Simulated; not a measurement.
# Ge2Te2I2, PBE: a self-consistent calculation at fixed positions

Program: an electronic-structure code (development build), plane waves with its own PAW datasets. The cell is a known structure type with other elements put in, at an estimated volume. It was generated, and needn't be a real material.

## Input

Lengths are in Å, energies in eV and positions fractional. Keys for the starting density, mixing and convergence are left out.

```yaml
crystal:
  lattice:
    - [7.418119, 0.0, 0.0]
    - [0.400912, 5.845419, 3.852561]
    - [-1.154522, -0.995341, 3.852561]
  atoms:
    - { symbol: Ge, position: [0.75337, 0.51507, 0.61913] }
    - { symbol: Ge, position: [0.24663, 0.48493, 0.38087] }
    - { symbol: Te, position: [0.09445, 0.25352, 0.92048] }
    - { symbol: Te, position: [0.90555, 0.74648, 0.07952] }
    - { symbol: I, position: [0.63647, 0.20036, 0.21804] }
    - { symbol: I, position: [0.36353, 0.79964, 0.78196] }
kpoints:
  mp_grid: { grid: [3, 3, 5], shift: [0.5, 0.5, 0.5] }
magnetization:
  spin_polarized: false
scf:
  occupations: { method: fermi_dirac, width: 0.0144 }
  lower_state_search: "off"
hamiltonian:
  pseudopotentials: { kind: paw }
  xc: pbe
basis:
  ecutwfc: 420
```

## Result

- Free energy: -37575.6897 eV per cell, -6262.6149 eV per atom (its zero depends on the PAW datasets)
- Energy extrapolated to zero smearing: -37575.6877 eV per cell
- Valence electrons: 94
- k-points at the start of the run: 23
- Spin: not polarised

Electrons near each atom are the smooth valence density's integral over a sphere (radii in Å: Ge 1.40, Te 1.40, I 1.40). The spheres may overlap, only waves up to 11 Å⁻¹ are summed, and the values aren't ionic charges.

| Atom | Electrons |
|---|---|
| Ge 1 | 12.54 |
| Ge 2 | 12.54 |
| Te 3 | 13.97 |
| Te 4 | 13.97 |
| I 5 | 15.03 |
| I 6 | 15.03 |

Long-wave Fourier components of the smooth valence density, as its integral over the cell times exp(-iG·r), in electrons:

| h k l | d, Å | Re | Im |
|---|---|---|---|
| 1 0 0 | 7.042 | 4.20 | 0.00 |
| 0 1 0 | 6.623 | -16.6 | 0.00 |
| 1 1 0 | 5.237 | -3.29 | 0.00 |
| 1 -1 0 | 4.496 | -9.37 | 0.00 |
| 1 0 -1 | 3.853 | 3.52 | 0.00 |
| 0 1 1 | 3.853 | 3.53 | 0.00 |
| 0 0 1 | 3.764 | 8.51 | 0.00 |
| 1 -1 -1 | 3.761 | 8.50 | 0.00 |
| 2 0 0 | 3.521 | -16.1 | 0.00 |
| 2 1 0 | 3.325 | -20.7 | 0.00 |
| 0 2 0 | 3.312 | -18.2 | 0.00 |
| 1 2 0 | 3.189 | 9.10 | 0.00 |
| 1 1 1 | 3.095 | 32.1 | 0.00 |
| 2 0 -1 | 3.094 | 32.1 | 0.00 |

This state isn't known to be the ground state.
